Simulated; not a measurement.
# Bi4Cm4, PBE +U: a self-consistent calculation at fixed positions

Program: an electronic-structure code (development build), plane waves with its own PAW datasets. The cell is strained, with displaced atoms. It was generated, and needn't be a real material.

## Input

Lengths are in Å, energies in eV and positions fractional. Keys for the starting density, mixing and convergence are left out.

```yaml
crystal:
  lattice:
    - [-3.166488, 3.123252, 6.301444]
    - [3.13899, -3.155365, 6.303751]
    - [3.158954, 3.145524, -0.014903]
  atoms:
    - { symbol: Bi, position: [0.005499, 0.978075, 0.985215] }
    - { symbol: Bi, position: [0.994777, 0.502431, 0.505948] }
    - { symbol: Bi, position: [0.516675, 0.981251, 0.484922] }
    - { symbol: Bi, position: [0.497666, 0.50276, 0.005082] }
    - { symbol: Cm, position: [0.256425, 0.227591, 0.978145], spin: 7.0 }
    - { symbol: Cm, position: [0.254586, 0.744631, 0.500734], spin: 7.0 }
    - { symbol: Cm, position: [0.750172, 0.258638, 0.483839], spin: -7.0 }
    - { symbol: Cm, position: [0.750958, 0.747745, 0.02478], spin: -7.0 }
kpoints:
  mp_grid: { grid: [3, 3, 4], shift: [0.5, 0.5, 0.0] }
magnetization:
  spin_polarized: true
scf:
  occupations: { method: fermi_dirac, width: 0.0542 }
  lower_state_search: "off"
hamiltonian:
  pseudopotentials: { kind: paw }
  xc: pbe
  hubbard:
    projectors: all-electron-ortho-atomic
    sites: [{ species: Cm, l: f, u_eff: 4.75 }]
basis:
  ecutwfc: 420
```

## Result

- Free energy: -114367.3645 eV per cell, -14295.9206 eV per atom (its zero depends on the PAW datasets)
- Energy extrapolated to zero smearing: -114367.3619 eV per cell
- Valence electrons: 132
- k-points at the start of the run: 19
- Spin: collinear
- Total spin moment of the cell: about 0.0 μB

Electrons near each atom are the smooth valence density's integral over a sphere (radii in Å: Bi 1.40, Cm 1.40). The spheres may overlap, only waves up to 11 Å⁻¹ are summed, and the values aren't ionic charges. The spin moments are the program's own, from other spheres that don't overlap.

| Atom | Electrons | Spin moment, μB |
|---|---|---|
| Bi 1 | 13.12 | 0.00 |
| Bi 2 | 13.11 | 0.00 |
| Bi 3 | 13.15 | 0.00 |
| Bi 4 | 13.13 | 0.00 |
| Cm 5 | 15.26 | 6.98 |
| Cm 6 | 15.33 | 6.93 |
| Cm 7 | 15.29 | -6.95 |
| Cm 8 | 15.37 | -6.87 |

Long-wave Fourier components of the smooth valence density, as its integral over the cell times exp(-iG·r), in electrons:

| h k l | d, Å | Re | Im |
|---|---|---|---|
| 0 1 0 | 7.271 | 0.38 | 4.02 |
| 1 0 0 | 7.268 | -0.91 | 1.20 |
| 1 1 0 | 6.303 | -0.01 | -1.52 |
| 0 0 1 | 4.458 | -0.20 | -1.46 |
| 1 -1 0 | 4.449 | -0.06 | -2.12 |
| 1 0 -1 | 3.812 | -5.00 | -4.24 |
| 0 1 -1 | 3.801 | 0.31 | 0.01 |
| 1 2 0 | 3.800 | -4.48 | 1.00 |
| 0 1 1 | 3.800 | 4.62 | 0.49 |
| 2 1 0 | 3.799 | -0.34 | -0.94 |
| 1 0 1 | 3.788 | 4.57 | 0.70 |
| 1 1 -1 | 3.651 | -6.66 | 0.35 |
| 0 2 0 | 3.636 | -7.00 | 1.22 |
| 2 0 0 | 3.634 | -7.10 | -0.03 |

This state isn't known to be the ground state. An open f shell has many self-consistent states, and a run often ends in a higher one.
